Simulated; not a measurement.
# TeO2, a composed functional: a self-consistent calculation at fixed positions

Program: an electronic-structure code (development build), plane waves with its own PAW datasets. The system is an isolated atom, molecule or cluster in a periodic box.

## Input

Lengths are in Å, energies in eV and positions fractional. Keys for the starting density, mixing and convergence are left out.

```yaml
crystal:
  lattice:
    - [8.64383, 0.0, 0.0]
    - [0.0, 9.045723, 0.0]
    - [0.0, 0.0, 10.435788]
  atoms:
    - { symbol: Te, position: [0.504136721, 0.503774686, 0.503667966], spin: 2.0 }
    - { symbol: O, position: [0.554695614, 0.40828009, 0.369240869] }
    - { symbol: O, position: [0.445304386, 0.59171991, 0.630759131] }
kpoints:
  mp_grid: { grid: [1, 1, 1], shift: [0.0, 0.0, 0.0] }
magnetization:
  spin_polarized: true
scf:
  occupations: { method: fermi_dirac }
hamiltonian:
  pseudopotentials: { kind: paw }
  xc: { exchange: { slater: 0.14, b88: 0.86 }, correlation: pbe }
basis:
  ecutwfc: 420
```

## Result

- Free energy: -8091.4633 eV per cell, -2697.1544 eV per atom (its zero depends on the PAW datasets)
- Energy extrapolated to zero smearing: -8091.4456 eV per cell
- Valence electrons: 28
- k-points at the start of the run: 1
- Spin: collinear, with every site's spin moment under 0.01 μB

Electrons near each atom are the smooth valence density's integral over a sphere (radii in Å: Te 1.40, O 0.95). The spheres may overlap, only waves up to 11 Å⁻¹ are summed, and the values aren't ionic charges.

| Atom | Electrons |
|---|---|
| Te 1 | 15.64 |
| O 2 | 5.69 |
| O 3 | 5.81 |

Long-wave Fourier components of the smooth valence density, as its integral over the cell times exp(-iG·r), in electrons:

| h k l | d, Å | Re | Im |
|---|---|---|---|
| 0 0 1 | 10.436 | -22.9 | 0.32 |
| 0 1 0 | 9.046 | -24.5 | 0.34 |
| 1 0 0 | 8.644 | -25.6 | 0.40 |
| 0 1 1 | 6.835 | 15.5 | -0.64 |
| 0 1 -1 | 6.835 | 25.1 | -0.02 |
| 1 0 1 | 6.657 | 24.0 | -0.69 |
| 1 0 -1 | 6.657 | 18.1 | -0.10 |
| 1 1 0 | 6.249 | 24.7 | -0.69 |
| 1 -1 0 | 6.249 | 20.4 | -0.07 |
| 1 1 1 | 5.362 | -18.3 | 0.97 |
| 1 1 -1 | 5.362 | -22.1 | 0.37 |
| 1 -1 1 | 5.362 | -24.0 | 0.34 |
| 1 -1 -1 | 5.362 | -10.7 | -0.21 |
| 0 0 2 | 5.218 | 11.7 | -0.58 |

This state isn't known to be the ground state.
